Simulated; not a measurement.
# N7Sr6, PBE: a self-consistent calculation at fixed positions

Program: an electronic-structure code (development build), plane waves with its own PAW datasets. The system is an isolated atom, molecule or cluster in a periodic box.

## Input

Lengths are in Å, energies in eV and positions fractional. Keys for the starting density, mixing and convergence are left out.

```yaml
crystal:
  lattice:
    - [17.063835, 0.0, 0.0]
    - [0.0, 17.063835, 0.0]
    - [0.0, 0.0, 17.063835]
  atoms:
    - { symbol: "N", position: [0.391922531, 0.312804687, 0.5] }
    - { symbol: Sr, position: [0.391922531, 0.437601562, 0.425500357] }
    - { symbol: "N", position: [0.283845062, 0.5, 0.5] }
    - { symbol: "N", position: [0.608077469, 0.312804687, 0.5] }
    - { symbol: Sr, position: [0.608077469, 0.437601562, 0.425500357] }
    - { symbol: "N", position: [0.5, 0.5, 0.5] }
    - { symbol: Sr, position: [0.5, 0.375203125, 0.574499643] }
    - { symbol: Sr, position: [0.5, 0.624796875, 0.425500357] }
    - { symbol: "N", position: [0.391922531, 0.687195313, 0.5] }
    - { symbol: Sr, position: [0.391922531, 0.562398438, 0.574499643] }
    - { symbol: "N", position: [0.716154938, 0.5, 0.5] }
    - { symbol: "N", position: [0.608077469, 0.687195313, 0.5] }
    - { symbol: Sr, position: [0.608077469, 0.562398438, 0.574499643] }
kpoints:
  mp_grid: { grid: [1, 1, 1], shift: [0.0, 0.0, 0.0] }
magnetization:
  spin_polarized: true
scf:
  occupations: { method: fermi_dirac }
hamiltonian:
  pseudopotentials: { kind: paw }
  xc: pbe
basis:
  ecutwfc: 420
```

## Result

- Free energy: -23935.0376 eV per cell, -1841.1567 eV per atom (its zero depends on the PAW datasets)
- Energy extrapolated to zero smearing: -23934.8242 eV per cell
- Valence electrons: 95
- k-points at the start of the run: 1
- Spin: collinear
- Total spin moment of the cell: about 9.0 μB

Electrons near each atom are the smooth valence density's integral over a sphere (radii in Å: N 1.02, Sr 1.40). The spheres may overlap, only waves up to 11 Å⁻¹ are summed, and the values aren't ionic charges. The spin moments are the program's own, from other spheres that don't overlap.

| Atom | Electrons | Spin moment, μB |
|---|---|---|
| N 1 | 4.36 | 1.35 |
| Sr 2 | 8.17 | 0.02 |
| N 3 | 4.36 | 1.35 |
| N 4 | 4.36 | 1.35 |
| Sr 5 | 8.17 | 0.02 |
| N 6 | 4.83 | 0.00 |
| Sr 7 | 8.17 | 0.02 |
| Sr 8 | 8.17 | 0.02 |
| N 9 | 4.36 | 1.35 |
| Sr 10 | 8.17 | 0.02 |
| N 11 | 4.36 | 1.35 |
| N 12 | 4.36 | 1.35 |
| Sr 13 | 8.17 | 0.02 |

Long-wave Fourier components of the smooth valence density, as its integral over the cell times exp(-iG·r), in electrons:

| h k l | d, Å | Re | Im |
|---|---|---|---|
| 0 0 1 | 17.064 | -87.2 | 0.00 |
| 0 1 0 | 17.064 | -71.5 | 0.00 |
| 1 0 0 | 17.064 | -71.5 | 0.00 |
| 0 1 1 | 12.066 | 64.7 | 0.00 |
| 0 1 -1 | 12.066 | 65.6 | 0.00 |
| 1 0 1 | 12.066 | 65.2 | 0.00 |
| 1 0 -1 | 12.066 | 65.2 | 0.00 |
| 1 1 0 | 12.066 | 52.5 | 0.00 |
| 1 -1 0 | 12.066 | 52.5 | 0.00 |
| 1 1 1 | 9.852 | -48.2 | 0.00 |
| 1 1 -1 | 9.852 | -46.5 | 0.00 |
| 1 -1 1 | 9.852 | -46.5 | 0.00 |
| 1 -1 -1 | 9.852 | -48.2 | 0.00 |
| 0 0 2 | 8.532 | 66.9 | 0.00 |

This state isn't known to be the ground state.
